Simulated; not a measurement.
# Th2Br8, r2SCAN: a self-consistent calculation at fixed positions

Program: an electronic-structure code (development build), plane waves with its own PAW datasets. The cell is strained, with displaced atoms. It was generated, and needn't be a real material.

## Input

Lengths are in Å, energies in eV and positions fractional. Keys for the starting density, mixing and convergence are left out.

```yaml
crystal:
  lattice:
    - [-4.362187, 4.402771, 3.883805]
    - [4.396755, -4.420934, 3.942945]
    - [4.326963, 4.385709, -3.904175]
  atoms:
    - { symbol: Th, position: [0.145723, 0.897227, 0.258803] }
    - { symbol: Th, position: [0.853947, 0.123045, 0.741559] }
    - { symbol: Br, position: [0.346434, 0.791706, 0.555212] }
    - { symbol: Br, position: [0.801168, 0.740006, 0.434066] }
    - { symbol: Br, position: [0.738788, 0.798908, 0.935235] }
    - { symbol: Br, position: [0.822043, 0.364765, 0.065442] }
    - { symbol: Br, position: [0.65301, 0.209233, 0.43857] }
    - { symbol: Br, position: [0.194731, 0.630574, 0.935653] }
    - { symbol: Br, position: [0.27419, 0.190749, 0.06017] }
    - { symbol: Br, position: [0.200649, 0.2679, 0.569665] }
kpoints:
  mp_grid: { grid: [3, 3, 3], shift: [0.0, 0.5, 0.0] }
magnetization:
  spin_polarized: false
scf:
  occupations: { method: gaussian, width: 0.0562 }
  lower_state_search: "off"
hamiltonian:
  pseudopotentials: { kind: paw }
  xc: r2scan
basis:
  ecutwfc: 500
```

## Result

- Free energy: -48850.9787 eV per cell, -4885.0979 eV per atom (its zero depends on the PAW datasets)
- Energy extrapolated to zero smearing: -48850.9787 eV per cell
- Valence electrons: 80
- k-points at the start of the run: 14
- Spin: not polarised

Electrons near each atom are the smooth valence density's integral over a sphere (radii in Å: Th 1.40, Br 1.40). The spheres may overlap, only waves up to 11 Å⁻¹ are summed, and the values aren't ionic charges.

| Atom | Electrons |
|---|---|
| Th 1 | 8.49 |
| Th 2 | 8.52 |
| Br 3 | 6.20 |
| Br 4 | 6.18 |
| Br 5 | 6.17 |
| Br 6 | 6.24 |
| Br 7 | 6.23 |
| Br 8 | 6.20 |
| Br 9 | 6.17 |
| Br 10 | 6.20 |

Long-wave Fourier components of the smooth valence density, as its integral over the cell times exp(-iG·r), in electrons:

| h k l | d, Å | Re | Im |
|---|---|---|---|
| 1 -1 0 | 6.216 | -1.61 | 0.07 |
| 0 0 1 | 6.166 | -0.90 | 0.04 |
| 0 1 -1 | 5.858 | -10.2 | 0.80 |
| 0 1 0 | 5.851 | 10.8 | -0.75 |
| 1 0 0 | 5.831 | 10.4 | -0.21 |
| 1 0 -1 | 5.800 | 10.8 | -0.27 |
| 1 -1 1 | 4.394 | -18.3 | -0.49 |
| 1 -1 -1 | 4.362 | 18.2 | 0.22 |
| 1 1 -1 | 3.913 | 0.53 | -0.14 |
| 1 -2 1 | 3.529 | 1.94 | -2.02 |
| 1 -2 0 | 3.519 | 2.01 | -2.17 |
| 2 -1 0 | 3.506 | -1.75 | 0.06 |
| 0 1 -2 | 3.499 | 2.29 | 0.61 |
| 1 0 1 | 3.499 | 0.39 | -0.06 |

This state isn't known to be the ground state.
